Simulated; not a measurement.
# O4VClBi2, a composed functional: a self-consistent calculation at fixed positions

Program: an electronic-structure code (development build), plane waves with its own PAW datasets. The cell is a known structure type with other elements put in, at an estimated volume. It was generated, and needn't be a real material.

## Input

Lengths are in Å, energies in eV and positions fractional. Keys for the starting density, mixing and convergence are left out.

```yaml
crystal:
  lattice:
    - [3.782056, 0.0, 0.0]
    - [0.0, 3.782056, 0.0]
    - [0.0, 0.0, 8.688768]
  atoms:
    - { symbol: O, position: [0.5, 0.0, 0.839] }
    - { symbol: O, position: [0.0, 0.5, 0.839] }
    - { symbol: O, position: [0.5, 0.0, 0.161] }
    - { symbol: O, position: [0.0, 0.5, 0.161] }
    - { symbol: V, position: [0.0, 0.0, 0.0] }
    - { symbol: Cl, position: [0.0, 0.0, 0.5] }
    - { symbol: Bi, position: [0.5, 0.5, 0.7151] }
    - { symbol: Bi, position: [0.5, 0.5, 0.2849] }
kpoints:
  mp_grid: { grid: [3, 3, 1], shift: [0, 0, 0] }
magnetization:
  spin_polarized: false
scf:
  occupations: { method: gaussian, width: 0.0742 }
hamiltonian:
  pseudopotentials: { kind: paw }
  xc:
    exchange: hjs_pbesol
    correlation: pbesol
    exx: { coeff: 0.286, omega: 0.156 }
basis:
  ecutwfc: 420
```

## Result

The hybrid ran on the mesh above. Its free energy and density were then corrected to a 5×5×2 mesh, by adding the change that a PBEsol run showed between the two meshes.

- Free energy: -30795.4987 eV per cell, -3849.4373 eV per atom (its zero depends on the PAW datasets)
- Valence electrons: 74
- k-points at the start of the run: 3
- Spin: not polarised

Electrons near each atom are the smooth valence density's integral over a sphere (radii in Å: O 0.95, V 1.40, Cl 1.28, Bi 1.40). The spheres may overlap, only waves up to 11 Å⁻¹ are summed, and the values aren't ionic charges.

| Atom | Electrons |
|---|---|
| O 1 | 5.70 |
| O 2 | 5.70 |
| O 3 | 5.70 |
| O 4 | 5.70 |
| V 5 | 11.48 |
| Cl 6 | 6.23 |
| Bi 7 | 12.82 |
| Bi 8 | 12.82 |

Long-wave Fourier components of the smooth valence density, as its integral over the cell times exp(-iG·r), in electrons:

| h k l | d, Å | Re | Im |
|---|---|---|---|
| 0 0 1 | 8.689 | 12.0 | 0.00 |
| 0 0 2 | 4.344 | -13.1 | 0.00 |
| 0 1 0 | 3.782 | -5.26 | 0.00 |
| 1 0 0 | 3.782 | -5.26 | 0.00 |
| 0 1 1 | 3.468 | 8.69 | 0.00 |
| 0 1 -1 | 3.468 | 8.69 | 0.00 |
| 1 0 1 | 3.468 | 8.69 | 0.00 |
| 1 0 -1 | 3.468 | 8.69 | 0.00 |
| 0 0 3 | 2.896 | -3.38 | 0.00 |
| 0 1 2 | 2.853 | 24.5 | 0.00 |
| 0 1 -2 | 2.853 | 24.5 | 0.00 |
| 1 0 2 | 2.853 | 24.5 | 0.00 |
| 1 0 -2 | 2.853 | 24.5 | 0.00 |
| 1 1 0 | 2.674 | 7.46 | 0.00 |

This state isn't known to be the ground state.
